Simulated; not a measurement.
# Cl10Pa2, PBE: a self-consistent calculation at fixed positions

Program: an electronic-structure code (development build), plane waves with its own PAW datasets. The cell is strained, with displaced atoms. It was generated, and needn't be a real material.

## Input

Lengths are in Å, energies in eV and positions fractional. Keys for the starting density, mixing and convergence are left out.

```yaml
crystal:
  lattice:
    - [3.907375, 5.56582, 0.000324]
    - [3.907318, -5.56578, 0.001059]
    - [2.17539, 0.000533, -7.904429]
  atoms:
    - { symbol: Cl, position: [0.28917, 0.713855, 0.733188] }
    - { symbol: Cl, position: [0.709114, 0.285458, 0.25369] }
    - { symbol: Cl, position: [0.394133, 0.268984, 0.666232] }
    - { symbol: Cl, position: [0.756008, 0.62838, 0.836658] }
    - { symbol: Cl, position: [0.629512, 0.749771, 0.34185] }
    - { symbol: Cl, position: [0.257066, 0.378572, 0.161541] }
    - { symbol: Cl, position: [0.110097, 0.875718, 0.447664] }
    - { symbol: Cl, position: [0.142088, 0.885197, 0.061063] }
    - { symbol: Cl, position: [0.859626, 0.116758, 0.568367] }
    - { symbol: Cl, position: [0.886311, 0.126641, 0.950437] }
    - { symbol: Pa, position: [0.068845, 0.923765, 0.753049] }
    - { symbol: Pa, position: [0.932629, 0.068513, 0.253381] }
kpoints:
  mp_grid: { grid: [3, 3, 3], shift: [0.0, 0.0, 0.0] }
magnetization:
  spin_polarized: false
scf:
  occupations: { method: fermi_dirac }
  lower_state_search: "off"
hamiltonian:
  pseudopotentials: { kind: paw }
  xc: pbe
basis:
  ecutwfc: 420
```

## Result

- Free energy: -38111.0959 eV per cell, -3175.9247 eV per atom (its zero depends on the PAW datasets)
- Energy extrapolated to zero smearing: -38111.0959 eV per cell
- Valence electrons: 96
- k-points at the start of the run: 14
- Spin: not polarised

Electrons near each atom are the smooth valence density's integral over a sphere (radii in Å: Cl 1.28, Pa 1.40). The spheres may overlap, only waves up to 11 Å⁻¹ are summed, and the values aren't ionic charges.

| Atom | Electrons |
|---|---|
| Cl 1 | 6.30 |
| Cl 2 | 6.28 |
| Cl 3 | 6.22 |
| Cl 4 | 6.36 |
| Cl 5 | 6.32 |
| Cl 6 | 6.29 |
| Cl 7 | 6.36 |
| Cl 8 | 6.30 |
| Cl 9 | 6.29 |
| Cl 10 | 6.34 |
| Pa 11 | 9.98 |
| Pa 12 | 10.01 |

Long-wave Fourier components of the smooth valence density, as its integral over the cell times exp(-iG·r), in electrons:

| h k l | d, Å | Re | Im |
|---|---|---|---|
| 0 0 1 | 7.905 | -0.73 | 0.32 |
| 0 1 0 | 6.240 | 23.1 | 0.41 |
| 1 0 0 | 6.240 | 22.6 | 0.59 |
| 1 -1 0 | 5.566 | 18.1 | -0.63 |
| 1 0 1 | 5.523 | 14.2 | -1.53 |
| 0 1 1 | 5.523 | -14.5 | -1.77 |
| 1 -1 1 | 4.551 | 12.9 | -0.78 |
| 1 -1 -1 | 4.551 | -12.3 | 0.23 |
| 0 1 -1 | 4.446 | 6.07 | -0.58 |
| 1 0 -1 | 4.446 | -4.31 | -1.15 |
| 0 0 2 | 3.952 | -17.6 | -1.33 |
| 1 1 1 | 3.817 | -1.85 | -1.66 |
| 1 1 0 | 3.768 | 27.7 | 1.58 |
| 1 0 2 | 3.730 | -11.4 | 0.98 |

This state isn't known to be the ground state.
